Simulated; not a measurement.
# Ir2LiO5Ag3, PBE: a self-consistent calculation at fixed positions

Program: an electronic-structure code (development build), plane waves with its own PAW datasets. The cell is a crystal's, with a point defect. It was generated, and needn't be a real material.

## Input

Lengths are in Å, energies in eV and positions fractional. Keys for the starting density, mixing and convergence are left out.

```yaml
crystal:
  lattice:
    - [2.630962, 4.622177, -0.029218]
    - [2.595482, -4.601677, 0.138817]
    - [1.649499, 0.121737, -5.929258]
  atoms:
    - { symbol: Ir, position: [0.366138, 0.678175, 0.992725] }
    - { symbol: Ir, position: [0.58951, 0.282403, 0.01085] }
    - { symbol: Li, position: [0.047768, 0.033174, 0.008332] }
    - { symbol: O, position: [0.43571, 0.414509, 0.784687] }
    - { symbol: O, position: [0.630494, 0.624476, 0.165349] }
    - { symbol: O, position: [0.739747, 0.073807, 0.85467] }
    - { symbol: O, position: [0.915601, 0.256187, 0.192215] }
    - { symbol: O, position: [0.117143, 0.744606, 0.807159] }
    - { symbol: Ag, position: [0.867513, 0.15096, 0.4731] }
    - { symbol: Ag, position: [0.169746, 0.823001, 0.495854] }
    - { symbol: Ag, position: [0.52063, 0.510213, 0.501461] }
kpoints:
  mp_grid: { grid: [4, 4, 3], shift: [0.5, 0.0, 0.5] }
magnetization:
  spin_polarized: false
scf:
  occupations: { method: fermi_dirac }
  lower_state_search: "off"
hamiltonian:
  pseudopotentials: { kind: paw }
  xc: pbe
basis:
  ecutwfc: 420
```

## Result

- Free energy: -49672.3018 eV per cell, -4515.6638 eV per atom (its zero depends on the PAW datasets)
- Energy extrapolated to zero smearing: -49672.2086 eV per cell
- Valence electrons: 124
- k-points at the start of the run: 24
- Spin: not polarised

Electrons near each atom are the smooth valence density's integral over a sphere (radii in Å: Ir 1.40, Li 1.40, O 0.95, Ag 1.40). The spheres may overlap, only waves up to 11 Å⁻¹ are summed, and the values aren't ionic charges.

| Atom | Electrons |
|---|---|
| Ir 1 | 16.12 |
| Ir 2 | 16.17 |
| Li 3 | 3.39 |
| O 4 | 5.92 |
| O 5 | 5.71 |
| O 6 | 5.71 |
| O 7 | 5.79 |
| O 8 | 5.67 |
| Ag 9 | 18.71 |
| Ag 10 | 18.25 |
| Ag 11 | 18.91 |

Long-wave Fourier components of the smooth valence density, as its integral over the cell times exp(-iG·r), in electrons:

| h k l | d, Å | Re | Im |
|---|---|---|---|
| 0 0 1 | 5.959 | -7.45 | 1.40 |
| 1 -1 0 | 4.609 | -2.68 | 5.29 |
| 0 1 0 | 4.443 | -9.36 | -0.48 |
| 1 0 0 | 4.435 | -15.0 | 2.47 |
| 1 0 1 | 4.042 | -9.81 | -2.91 |
| 0 1 1 | 3.960 | -11.1 | -3.47 |
| 1 -1 1 | 3.714 | -4.59 | -0.22 |
| 1 -1 -1 | 3.581 | -14.5 | 2.41 |
| 0 1 -1 | 3.264 | -0.48 | -3.92 |
| 1 0 -1 | 3.214 | -24.1 | 4.92 |
| 0 0 2 | 2.980 | 44.4 | 6.15 |
| 1 0 2 | 2.796 | -9.13 | 0.24 |
| 0 1 2 | 2.740 | 0.44 | 9.25 |
| 1 -2 0 | 2.630 | -29.5 | 7.11 |

This state isn't known to be the ground state.
